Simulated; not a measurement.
# Mo2Ge4, r2SCAN: a self-consistent calculation at fixed positions

Program: an electronic-structure code (development build), plane waves with its own PAW datasets. The cell is a known structure type with other elements put in, at an estimated volume. It was generated, and needn't be a real material.

## Input

Lengths are in Å, energies in eV and positions fractional. Keys for the starting density, mixing and convergence are left out.

```yaml
crystal:
  lattice:
    - [0.0, 3.18454, 0.0]
    - [4.374882, -1.59227, 0.0]
    - [-0.724309, 1.59227, -6.491954]
  atoms:
    - { symbol: Mo, position: [0.8452, 0.3922, 0.7018] }
    - { symbol: Mo, position: [0.1548, 0.6078, 0.2982] }
    - { symbol: Ge, position: [0.1665, 0.2568, 0.9688] }
    - { symbol: Ge, position: [0.8785, 0.7432, 0.0312] }
    - { symbol: Ge, position: [0.5933, 0.8021, 0.6067] }
    - { symbol: Ge, position: [0.3979, 0.1979, 0.3933] }
kpoints:
  mp_grid: { grid: [6, 4, 3], shift: [0.0, 0.5, 0.0] }
magnetization:
  spin_polarized: false
scf:
  occupations: { method: methfessel_paxton, width: 0.1824 }
  lower_state_search: "off"
hamiltonian:
  pseudopotentials: { kind: paw }
  xc: r2scan
basis:
  ecutwfc: 500
```

## Result

- Free energy: -27145.0489 eV per cell, -4524.1748 eV per atom (its zero depends on the PAW datasets)
- Energy extrapolated to zero smearing: -27145.0487 eV per cell
- Valence electrons: 84
- k-points at the start of the run: 36
- Spin: not polarised

Electrons near each atom are the smooth valence density's integral over a sphere (radii in Å: Mo 1.40, Ge 1.40). The spheres may overlap, only waves up to 11 Å⁻¹ are summed, and the values aren't ionic charges.

| Atom | Electrons |
|---|---|
| Mo 1 | 13.14 |
| Mo 2 | 13.14 |
| Ge 3 | 13.50 |
| Ge 4 | 13.50 |
| Ge 5 | 13.37 |
| Ge 6 | 13.37 |

Long-wave Fourier components of the smooth valence density, as its integral over the cell times exp(-iG·r), in electrons:

| h k l | d, Å | Re | Im |
|---|---|---|---|
| 0 0 1 | 6.492 | -2.25 | 0.00 |
| 0 1 0 | 4.348 | -9.84 | 0.00 |
| 0 1 -1 | 3.813 | -4.84 | 0.00 |
| 0 1 1 | 3.441 | 0.37 | 0.00 |
| 0 0 2 | 3.246 | 9.46 | 0.00 |
| 1 0 0 | 2.939 | 4.61 | -2.11 |
| 1 -1 1 | 2.939 | 4.62 | -2.11 |
| 1 0 1 | 2.890 | 5.35 | -1.89 |
| 1 -1 0 | 2.890 | 5.35 | -1.89 |
| 0 1 -2 | 2.751 | -9.42 | 0.00 |
| 1 0 -1 | 2.505 | 32.7 | -0.61 |
| 1 -1 2 | 2.505 | 32.7 | -0.61 |
| 0 1 2 | 2.473 | 26.4 | 0.00 |
| 1 0 2 | 2.417 | 20.9 | -1.92 |

This state isn't known to be the ground state.
